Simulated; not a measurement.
# I4Tl2Ag2, a composed functional: a self-consistent calculation at fixed positions

Program: an electronic-structure code (development build), plane waves with its own PAW datasets. The cell is a known structure type with other elements put in, at an estimated volume, with no exact symmetry. It was generated, and needn't be a real material.

## Input

Lengths are in Å, energies in eV and positions fractional. Keys for the starting density, mixing and convergence are left out.

```yaml
crystal:
  lattice:
    - [-4.28657049, 4.28906636, 3.94480603]
    - [4.30964473, -4.29381397, 3.97509853]
    - [4.31078774, 4.31803123, -3.94997432]
  atoms:
    - { symbol: I, position: [0.703236, 0.192312, 0.876432] }
    - { symbol: I, position: [0.199277, 0.316743, 0.492656] }
    - { symbol: I, position: [0.334972, 0.821551, 0.141397] }
    - { symbol: I, position: [0.840502, 0.645515, 0.503077] }
    - { symbol: Tl, position: [0.258212, 0.276502, 0.02169] }
    - { symbol: Tl, position: [0.786192, 0.760274, 0.008692] }
    - { symbol: Ag, position: [0.264955, 0.73947, 0.497587] }
    - { symbol: Ag, position: [0.743711, 0.228305, 0.505997] }
kpoints:
  mp_grid: { grid: [3, 3, 3], shift: [0.0, 0.5, 0.0] }
magnetization:
  spin_polarized: false
scf:
  occupations: { method: fermi_dirac }
  lower_state_search: "off"
hamiltonian:
  pseudopotentials: { kind: paw }
  xc: { exchange: { slater: 0.25, rpbe: 0.75 }, correlation: pbe }
basis:
  ecutwfc: 420
```

## Result

- Free energy: -67678.4541 eV per cell, -8459.8068 eV per atom (its zero depends on the PAW datasets)
- Energy extrapolated to zero smearing: -67678.4541 eV per cell
- Valence electrons: 132
- k-points at the start of the run: 14
- Spin: not polarised

Electrons near each atom are the smooth valence density's integral over a sphere (radii in Å: I 1.40, Tl 1.40, Ag 1.40). The spheres may overlap, only waves up to 11 Å⁻¹ are summed, and the values aren't ionic charges.

| Atom | Electrons |
|---|---|
| I 1 | 15.06 |
| I 2 | 15.06 |
| I 3 | 15.07 |
| I 4 | 15.08 |
| Tl 5 | 11.11 |
| Tl 6 | 11.10 |
| Ag 7 | 17.88 |
| Ag 8 | 17.92 |

Long-wave Fourier components of the smooth valence density, as its integral over the cell times exp(-iG·r), in electrons:

| h k l | d, Å | Re | Im |
|---|---|---|---|
| 0 0 1 | 6.108 | -22.3 | -3.17 |
| 1 -1 0 | 6.074 | -25.9 | 2.14 |
| 0 1 0 | 5.849 | -3.25 | -2.06 |
| 0 1 -1 | 5.832 | 1.35 | 1.27 |
| 1 0 0 | 5.824 | 0.38 | -0.35 |
| 1 0 -1 | 5.815 | 6.15 | 0.69 |
| 1 -1 -1 | 4.310 | 16.4 | 1.91 |
| 1 -1 1 | 4.303 | 18.2 | -1.05 |
| 1 1 -1 | 3.960 | 2.67 | -2.89 |
| 0 1 1 | 3.478 | 30.6 | -0.40 |
| 1 0 1 | 3.471 | -29.6 | 4.70 |
| 0 1 -2 | 3.467 | -31.4 | -2.32 |
| 1 -2 0 | 3.467 | -33.0 | 8.06 |
| 1 0 -2 | 3.465 | 29.1 | -1.29 |

This state isn't known to be the ground state.
